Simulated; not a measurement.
# NaSb, PBE: a self-consistent calculation at fixed positions

Program: an electronic-structure code (development build), plane waves with its own PAW datasets. The cell is a known structure type with other elements put in, then strained and with its atoms displaced. It was generated, and needn't be a real material.

## Input

Lengths are in Å, energies in eV and positions fractional. Keys for the starting density, mixing and convergence are left out.

```yaml
crystal:
  lattice:
    - [0.020485, 3.064619, 3.061007]
    - [3.075641, 0.01645, 3.065043]
    - [3.108607, 3.10162, -0.016517]
  atoms:
    - { symbol: Na, position: [0.011877, 0.005588, 0.010602] }
    - { symbol: Sb, position: [0.526536, 0.498213, 0.493765] }
kpoints:
  mp_grid: { grid: [5, 5, 5], shift: [0.0, 0.5, 0.0] }
magnetization:
  spin_polarized: false
scf:
  occupations: { method: fermi_dirac }
  lower_state_search: "off"
hamiltonian:
  pseudopotentials: { kind: paw }
  xc: pbe
basis:
  ecutwfc: 420
```

## Result

- Free energy: -7970.4668 eV per cell, -3985.2334 eV per atom (its zero depends on the PAW datasets)
- Energy extrapolated to zero smearing: -7970.4324 eV per cell
- Valence electrons: 24
- k-points at the start of the run: 63
- Spin: not polarised

Electrons near each atom are the smooth valence density's integral over a sphere (radii in Å: Na 1.40, Sb 1.40). The spheres may overlap, only waves up to 11 Å⁻¹ are summed, and the values aren't ionic charges.

| Atom | Electrons |
|---|---|
| Na 1 | 8.37 |
| Sb 2 | 12.95 |

Long-wave Fourier components of the smooth valence density, as its integral over the cell times exp(-iG·r), in electrons:

| h k l | d, Å | Re | Im |
|---|---|---|---|
| 0 0 1 | 3.585 | -3.00 | -0.87 |
| 1 1 1 | 3.559 | -3.00 | -0.08 |
| 0 1 0 | 3.534 | -2.96 | -0.36 |
| 1 0 0 | 3.528 | -2.80 | 1.13 |
| 0 1 1 | 3.082 | 15.6 | -0.23 |
| 1 0 1 | 3.075 | 15.5 | -2.08 |
| 1 1 0 | 3.071 | 15.5 | -2.12 |
| 1 1 2 | 2.196 | 12.0 | -1.87 |
| 0 1 -1 | 2.180 | 12.1 | 0.00 |
| 1 0 -1 | 2.180 | 12.0 | -1.37 |
| 1 2 1 | 2.171 | 11.9 | -1.86 |
| 2 1 1 | 2.166 | 11.6 | -3.19 |
| 1 -1 0 | 2.158 | 11.9 | -1.36 |
| 0 1 2 | 1.869 | -0.38 | -1.33 |

This state isn't known to be the ground state.
